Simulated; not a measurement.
# Au4As4S3Se, PBE: a self-consistent calculation at fixed positions

Program: an electronic-structure code (development build), plane waves with its own PAW datasets. The cell is a crystal's, with a point defect. It was generated, and needn't be a real material.

## Input

Lengths are in Å, energies in eV and positions fractional. Keys for the starting density, mixing and convergence are left out.

```yaml
crystal:
  lattice:
    - [6.277689, 0.000208, 0.021133]
    - [0.000208, 6.209788, 0.105899]
    - [0.021133, 0.105899, 6.186982]
  atoms:
    - { symbol: Au, position: [0.013959, 0.997919, 0.992874] }
    - { symbol: Au, position: [0.480387, 0.997379, 0.500648] }
    - { symbol: Au, position: [0.493125, 0.476897, 0.013369] }
    - { symbol: Au, position: [0.005761, 0.514582, 0.473372] }
    - { symbol: As, position: [0.628621, 0.576711, 0.610014] }
    - { symbol: As, position: [0.875644, 0.378724, 0.13077] }
    - { symbol: As, position: [0.112981, 0.863572, 0.37221] }
    - { symbol: As, position: [0.404187, 0.109243, 0.873261] }
    - { symbol: S, position: [0.403594, 0.386375, 0.416658] }
    - { symbol: S, position: [0.109823, 0.600787, 0.901895] }
    - { symbol: Se, position: [0.84838, 0.108267, 0.627057] }
    - { symbol: S, position: [0.578782, 0.912596, 0.089645] }
kpoints:
  mp_grid: { grid: [3, 3, 3], shift: [0.5, 0.5, 0.0] }
magnetization:
  spin_polarized: false
scf:
  occupations: { method: fermi_dirac }
  lower_state_search: "off"
hamiltonian:
  pseudopotentials: { kind: paw }
  xc: pbe
basis:
  ecutwfc: 420
```

## Result

- Free energy: -80195.9595 eV per cell, -6682.9966 eV per atom (its zero depends on the PAW datasets)
- Energy extrapolated to zero smearing: -80195.8711 eV per cell
- Valence electrons: 170
- k-points at the start of the run: 14
- Spin: not polarised

Electrons near each atom are the smooth valence density's integral over a sphere (radii in Å: Au 1.40, As 1.40, S 1.32, Se 1.40). The spheres may overlap, only waves up to 11 Å⁻¹ are summed, and the values aren't ionic charges.

| Atom | Electrons |
|---|---|
| Au 1 | 17.90 |
| Au 2 | 17.97 |
| Au 3 | 17.88 |
| Au 4 | 18.03 |
| As 5 | 14.04 |
| As 6 | 14.00 |
| As 7 | 14.08 |
| As 8 | 14.34 |
| S 9 | 5.42 |
| S 10 | 5.22 |
| Se 11 | 14.99 |
| S 12 | 5.41 |

Long-wave Fourier components of the smooth valence density, as its integral over the cell times exp(-iG·r), in electrons:

| h k l | d, Å | Re | Im |
|---|---|---|---|
| 1 0 0 | 6.278 | 3.20 | 6.06 |
| 0 1 0 | 6.207 | 5.56 | -8.56 |
| 0 0 1 | 6.184 | -7.05 | 3.37 |
| 0 1 1 | 4.458 | 5.84 | -3.49 |
| 1 0 1 | 4.420 | -10.3 | -21.0 |
| 1 -1 0 | 4.414 | -6.86 | -17.0 |
| 1 1 0 | 4.413 | 11.5 | -8.33 |
| 1 0 -1 | 4.391 | 2.60 | 9.48 |
| 0 1 -1 | 4.308 | -7.64 | -23.5 |
| 1 1 1 | 3.643 | 19.9 | -3.49 |
| 1 -1 -1 | 3.626 | 34.7 | -14.2 |
| 1 -1 1 | 3.560 | 22.9 | 7.80 |
| 1 1 -1 | 3.544 | 25.3 | 2.10 |
| 2 0 0 | 3.139 | 52.1 | 8.53 |

This state isn't known to be the ground state.
